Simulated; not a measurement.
# Ba4S12Ta4, r2SCAN: a self-consistent calculation at fixed positions

Program: an electronic-structure code (development build), plane waves with its own PAW datasets. The cell is disordered. It was generated, and needn't be a real material.

## Input

Lengths are in Å, energies in eV and positions fractional. Keys for the starting density, mixing and convergence are left out.

```yaml
crystal:
  lattice:
    - [7.081699, 0.445203, 1.466779]
    - [-0.487199, 7.438788, -0.743431]
    - [0.465552, 1.867799, 9.159819]
  atoms:
    - { symbol: Ba, position: [0.785914, 0.571365, 0.410959] }
    - { symbol: Ba, position: [0.298617, 0.368257, 0.122503] }
    - { symbol: Ba, position: [0.982337, 0.029837, 0.396153] }
    - { symbol: Ba, position: [0.399498, 0.864702, 0.078855] }
    - { symbol: S, position: [0.276399, 0.000635, 0.570038] }
    - { symbol: S, position: [0.25495, 0.691726, 0.641674] }
    - { symbol: S, position: [0.984374, 0.051595, 0.066193] }
    - { symbol: S, position: [0.448704, 0.81277, 0.395802] }
    - { symbol: S, position: [0.78942, 0.279687, 0.996215] }
    - { symbol: S, position: [0.80741, 0.851411, 0.808602] }
    - { symbol: S, position: [0.557475, 0.944934, 0.651112] }
    - { symbol: S, position: [0.390121, 0.41837, 0.574331] }
    - { symbol: S, position: [0.966433, 0.574305, 0.814405] }
    - { symbol: S, position: [0.123225, 0.382277, 0.480475] }
    - { symbol: S, position: [0.004331, 0.637747, 0.079759] }
    - { symbol: S, position: [0.673629, 0.566822, 0.117222] }
    - { symbol: Ta, position: [0.281193, 0.163008, 0.815726] }
    - { symbol: Ta, position: [0.560062, 0.187291, 0.351218] }
    - { symbol: Ta, position: [0.763481, 0.236731, 0.708787] }
    - { symbol: Ta, position: [0.538675, 0.592294, 0.781664] }
kpoints:
  mp_grid: { grid: [3, 3, 2], shift: [0.0, 0.5, 0.0] }
magnetization:
  spin_polarized: false
scf:
  occupations: { method: fermi_dirac }
  lower_state_search: "off"
hamiltonian:
  pseudopotentials: { kind: paw }
  xc: r2scan
basis:
  ecutwfc: 500
```

## Result

- Free energy: -74500.2473 eV per cell, -3725.0124 eV per atom (its zero depends on the PAW datasets)
- Energy extrapolated to zero smearing: -74499.9826 eV per cell
- Valence electrons: 164
- k-points at the start of the run: 10
- Spin: not polarised

Electrons near each atom are the smooth valence density's integral over a sphere (radii in Å: Ba 1.40, S 1.32, Ta 1.40). The spheres may overlap, only waves up to 11 Å⁻¹ are summed, and the values aren't ionic charges.

| Atom | Electrons |
|---|---|
| Ba 1 | 7.45 |
| Ba 2 | 7.44 |
| Ba 3 | 7.43 |
| Ba 4 | 7.40 |
| S 5 | 5.45 |
| S 6 | 5.35 |
| S 7 | 5.23 |
| S 8 | 5.35 |
| S 9 | 5.14 |
| S 10 | 5.19 |
| S 11 | 5.31 |
| S 12 | 5.36 |
| S 13 | 5.14 |
| S 14 | 5.30 |
| S 15 | 5.25 |
| S 16 | 5.26 |
| Ta 17 | 10.79 |
| Ta 18 | 10.80 |
| Ta 19 | 10.71 |
| Ta 20 | 10.80 |

Long-wave Fourier components of the smooth valence density, as its integral over the cell times exp(-iG·r), in electrons:

| h k l | d, Å | Re | Im |
|---|---|---|---|
| 0 0 1 | 8.988 | -6.04 | 15.7 |
| 0 1 0 | 7.447 | -1.86 | -12.0 |
| 1 0 0 | 6.990 | -16.6 | 2.40 |
| 1 0 1 | 6.390 | 6.20 | -4.80 |
| 0 1 1 | 6.063 | -4.81 | 1.84 |
| 0 1 -1 | 5.454 | -5.19 | 6.80 |
| 1 -1 0 | 5.228 | 1.20 | -5.88 |
| 1 1 0 | 4.974 | 0.56 | -8.92 |
| 1 0 -1 | 4.926 | 6.95 | 4.34 |
| 1 1 1 | 4.925 | 3.47 | -1.08 |
| 1 -1 1 | 4.777 | 2.62 | 0.50 |
| 0 0 2 | 4.494 | -6.13 | 0.75 |
| 1 0 2 | 4.333 | 1.50 | -8.34 |
| 1 -1 -1 | 4.299 | 11.0 | -3.80 |

This state isn't known to be the ground state.
